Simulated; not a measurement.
# Sb2FeDy6, a composed functional: a self-consistent calculation at fixed positions

Program: an electronic-structure code (development build), plane waves with its own PAW datasets. The cell matches entry 1531857 of the Crystallography Open Database, at 1.011 times its volume per atom.

## Input

Lengths are in Å, energies in eV and positions fractional. Keys for the starting density, mixing and convergence are left out.

```yaml
crystal:
  lattice:
    - [4.083527, 7.072872, 0.0]
    - [-4.083527, 7.072872, 0.0]
    - [0.0, 0.0, 4.16582]
  atoms:
    - { symbol: Sb, position: [0.3333, 0.3334, 0.0] }
    - { symbol: Sb, position: [0.6667, 0.6666, 0.0] }
    - { symbol: Fe, position: [0.0, 0.0, 0.5] }
    - { symbol: Dy, position: [0.599, 0.401, 0.5] }
    - { symbol: Dy, position: [0.401, 0.0, 0.5] }
    - { symbol: Dy, position: [0.0, 0.599, 0.5] }
    - { symbol: Dy, position: [0.24, 0.76, 0.0] }
    - { symbol: Dy, position: [0.76, 0.0, 0.0] }
    - { symbol: Dy, position: [0.0, 0.24, 0.0] }
kpoints:
  mp_grid: { grid: [3, 3, 4], shift: [0.0, 0.0, 0.5] }
magnetization:
  spin_polarized: false
scf:
  occupations: { method: fermi_dirac }
  lower_state_search: "off"
hamiltonian:
  pseudopotentials: { kind: paw }
  xc: { exchange: { rpw86: 0.26, pbe: 0.74 }, correlation: lyp }
basis:
  ecutwfc: 420
```

## Result

- Free energy: -81139.8719 eV per cell, -9015.5413 eV per atom (its zero depends on the PAW datasets)
- Energy extrapolated to zero smearing: -81138.0829 eV per cell
- Valence electrons: 166
- k-points at the start of the run: 8
- Spin: not polarised

Electrons near each atom are the smooth valence density's integral over a sphere (radii in Å: Sb 1.40, Fe 1.40, Dy 1.40). The spheres may overlap, only waves up to 11 Å⁻¹ are summed, and the values aren't ionic charges.

| Atom | Electrons |
|---|---|
| Sb 1 | 13.36 |
| Sb 2 | 13.36 |
| Fe 3 | 15.62 |
| Dy 4 | 17.93 |
| Dy 5 | 17.93 |
| Dy 6 | 17.93 |
| Dy 7 | 18.01 |
| Dy 8 | 18.01 |
| Dy 9 | 18.01 |

Long-wave Fourier components of the smooth valence density, as its integral over the cell times exp(-iG·r), in electrons:

| h k l | d, Å | Re | Im |
|---|---|---|---|
| 0 1 0 | 7.073 | 10.7 | 0.00 |
| 1 0 0 | 7.073 | 10.7 | 0.00 |
| 1 1 0 | 7.073 | 10.7 | 0.00 |
| 0 0 1 | 4.166 | 9.05 | 0.00 |
| 1 -1 0 | 4.083 | 2.65 | -3.69 |
| 1 2 0 | 4.083 | 2.65 | -3.69 |
| 2 1 0 | 4.083 | 2.65 | 3.69 |
| 0 1 1 | 3.590 | 1.94 | 0.00 |
| 0 1 -1 | 3.590 | 1.94 | 0.00 |
| 1 0 1 | 3.590 | 1.95 | 0.00 |
| 1 0 -1 | 3.590 | 1.95 | 0.00 |
| 1 1 1 | 3.590 | 1.95 | 0.00 |
| 1 1 -1 | 3.590 | 1.95 | 0.00 |
| 0 2 0 | 3.536 | 11.6 | 0.00 |

This state isn't known to be the ground state.
